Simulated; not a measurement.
# Pt8Pr2B2, PBE: a self-consistent calculation at fixed positions

Program: an electronic-structure code (development build), plane waves with its own PAW datasets. The cell is a known structure type with other elements put in, then strained and with its atoms displaced. It was generated, and needn't be a real material.

## Input

Lengths are in Å, energies in eV and positions fractional. Keys for the starting density, mixing and convergence are left out.

```yaml
crystal:
  lattice:
    - [2.884382, 4.995681, -0.019709]
    - [-2.629806, 4.848702, -0.079833]
    - [0.079641, -0.076126, 7.205668]
  atoms:
    - { symbol: Pt, position: [0.456167, 0.547132, 0.307992] }
    - { symbol: Pt, position: [0.554517, 0.956449, 0.308387] }
    - { symbol: Pt, position: [0.027519, 0.488007, 0.329325] }
    - { symbol: Pt, position: [0.995569, 0.485739, 0.711632] }
    - { symbol: Pt, position: [0.551447, 0.959506, 0.666692] }
    - { symbol: Pt, position: [0.491003, 0.518803, 0.690524] }
    - { symbol: Pr, position: [0.040544, 0.941859, 0.493236] }
    - { symbol: Pt, position: [0.355078, 0.313174, 0.98274] }
    - { symbol: Pt, position: [0.665498, 0.654388, 0.002792] }
    - { symbol: Pr, position: [0.997992, 0.056032, 0.00125] }
    - { symbol: B, position: [0.354444, 0.293322, 0.493872] }
    - { symbol: B, position: [0.654056, 0.664971, 0.51604] }
kpoints:
  mp_grid: { grid: [4, 4, 3], shift: [0.0, 0.0, 0.5] }
magnetization:
  spin_polarized: false
scf:
  occupations: { method: fermi_dirac }
  lower_state_search: "off"
hamiltonian:
  pseudopotentials: { kind: paw }
  xc: pbe
basis:
  ecutwfc: 420
```

## Result

- Free energy: -114368.9008 eV per cell, -9530.7417 eV per atom (its zero depends on the PAW datasets)
- Energy extrapolated to zero smearing: -114368.4197 eV per cell
- Valence electrons: 176
- k-points at the start of the run: 26
- Spin: not polarised

Electrons near each atom are the smooth valence density's integral over a sphere (radii in Å: Pt 1.40, Pr 1.40, B 1.15). The spheres may overlap, only waves up to 11 Å⁻¹ are summed, and the values aren't ionic charges.

| Atom | Electrons |
|---|---|
| Pt 1 | 17.34 |
| Pt 2 | 17.48 |
| Pt 3 | 17.34 |
| Pt 4 | 17.25 |
| Pt 5 | 17.75 |
| Pt 6 | 17.37 |
| Pr 7 | 10.66 |
| Pt 8 | 16.97 |
| Pt 9 | 17.08 |
| Pr 10 | 10.37 |
| B 11 | 3.50 |
| B 12 | 4.24 |

Long-wave Fourier components of the smooth valence density, as its integral over the cell times exp(-iG·r), in electrons:

| h k l | d, Å | Re | Im |
|---|---|---|---|
| 0 0 1 | 7.203 | -10.1 | 1.45 |
| 1 0 0 | 4.917 | -28.7 | 1.56 |
| 1 1 0 | 4.916 | -27.4 | -2.24 |
| 0 1 0 | 4.700 | -28.1 | 9.62 |
| 1 1 -1 | 4.102 | -1.48 | -3.08 |
| 1 0 1 | 4.079 | -5.26 | 2.52 |
| 1 0 -1 | 4.043 | 1.89 | 1.35 |
| 1 1 1 | 4.021 | 2.65 | -5.86 |
| 0 1 -1 | 3.991 | -7.74 | -7.41 |
| 0 1 1 | 3.884 | 0.89 | -13.8 |
| 0 0 2 | 3.602 | -9.43 | 4.63 |
| 1 1 -2 | 2.936 | 16.4 | 0.95 |
| 1 0 2 | 2.919 | 16.2 | 4.25 |
| 0 1 -2 | 2.901 | 14.5 | -0.52 |

This state isn't known to be the ground state.
